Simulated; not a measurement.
# K4S8As4Se, r2SCAN: a self-consistent calculation at fixed positions

Program: an electronic-structure code (development build), plane waves with its own PAW datasets. The cell is a crystal's, with a point defect. It was generated, and needn't be a real material.

## Input

Lengths are in Å, energies in eV and positions fractional. Keys for the starting density, mixing and convergence are left out.

```yaml
crystal:
  lattice:
    - [6.701339, -0.120719, 0.118418]
    - [-2.575722, 12.224739, -0.022338]
    - [-1.879093, -1.496396, 5.819375]
  atoms:
    - { symbol: K, position: [0.85414, 0.994032, 0.45011] }
    - { symbol: S, position: [0.688981, 0.208373, 0.226] }
    - { symbol: S, position: [0.263082, 0.246975, 0.734757] }
    - { symbol: S, position: [0.668964, 0.706651, 0.247652] }
    - { symbol: K, position: [0.216095, 0.263346, 0.228007] }
    - { symbol: As, position: [0.288227, 0.679807, 0.154136] }
    - { symbol: As, position: [0.319058, 0.944505, 0.013708] }
    - { symbol: S, position: [0.001664, 0.003734, 0.008521] }
    - { symbol: S, position: [0.178862, 0.745576, 0.824494] }
    - { symbol: S, position: [0.440753, 0.498294, 0.559692] }
    - { symbol: S, position: [0.386384, 0.979826, 0.690316] }
    - { symbol: K, position: [0.88374, 0.494622, 0.414885] }
    - { symbol: As, position: [0.590426, 0.177951, 0.849121] }
    - { symbol: S, position: [0.131679, 0.481446, 0.945877] }
    - { symbol: As, position: [0.458536, 0.442582, 0.877381] }
    - { symbol: K, position: [0.662652, 0.757463, 0.771526] }
    - { symbol: Se, position: [0.149788, 0.823036, 0.534684] }
kpoints:
  mp_grid: { grid: [3, 2, 3], shift: [0.5, 0.0, 0.5] }
magnetization:
  spin_polarized: false
scf:
  occupations: { method: fermi_dirac }
  lower_state_search: "off"
hamiltonian:
  pseudopotentials: { kind: paw }
  xc: r2scan
total_charge: 1
basis:
  ecutwfc: 500
```

## Result

- Free energy: -38365.6139 eV per cell, -2256.8008 eV per atom (its zero depends on the PAW datasets)
- Energy extrapolated to zero smearing: -38365.5365 eV per cell
- Valence electrons: 159
- k-points at the start of the run: 10
- Spin: not polarised

Electrons near each atom are the smooth valence density's integral over a sphere (radii in Å: K 1.40, S 1.32, As 1.40, Se 1.40). The spheres may overlap, only waves up to 11 Å⁻¹ are summed, and the values aren't ionic charges.

| Atom | Electrons |
|---|---|
| K 1 | 7.81 |
| S 2 | 5.22 |
| S 3 | 5.23 |
| S 4 | 5.18 |
| K 5 | 7.84 |
| As 6 | 13.85 |
| As 7 | 13.90 |
| S 8 | 5.17 |
| S 9 | 5.48 |
| S 10 | 5.30 |
| S 11 | 5.58 |
| K 12 | 7.80 |
| As 13 | 13.89 |
| S 14 | 5.17 |
| As 15 | 13.94 |
| K 16 | 7.84 |
| Se 17 | 15.32 |

Long-wave Fourier components of the smooth valence density, as its integral over the cell times exp(-iG·r), in electrons:

| h k l | d, Å | Re | Im |
|---|---|---|---|
| 0 1 0 | 11.787 | 6.57 | 13.7 |
| 1 -1 0 | 6.253 | -8.54 | -13.4 |
| 1 0 0 | 6.168 | -19.1 | -31.9 |
| 0 2 0 | 5.894 | -3.99 | 7.63 |
| 0 1 -1 | 5.862 | -5.60 | -14.5 |
| 0 0 1 | 5.855 | 18.1 | 11.8 |
| 1 0 -1 | 5.184 | -25.5 | 3.55 |
| 1 -2 0 | 5.046 | -15.3 | -3.93 |
| 1 1 0 | 4.916 | 24.5 | 11.6 |
| 0 2 -1 | 4.799 | 13.4 | -13.2 |
| 0 1 1 | 4.787 | 5.75 | -5.99 |
| 1 -1 -1 | 4.780 | -21.6 | -1.58 |
| 1 1 -1 | 4.712 | 14.7 | 1.28 |
| 1 -2 -1 | 3.930 | -9.92 | 5.09 |

This state isn't known to be the ground state.
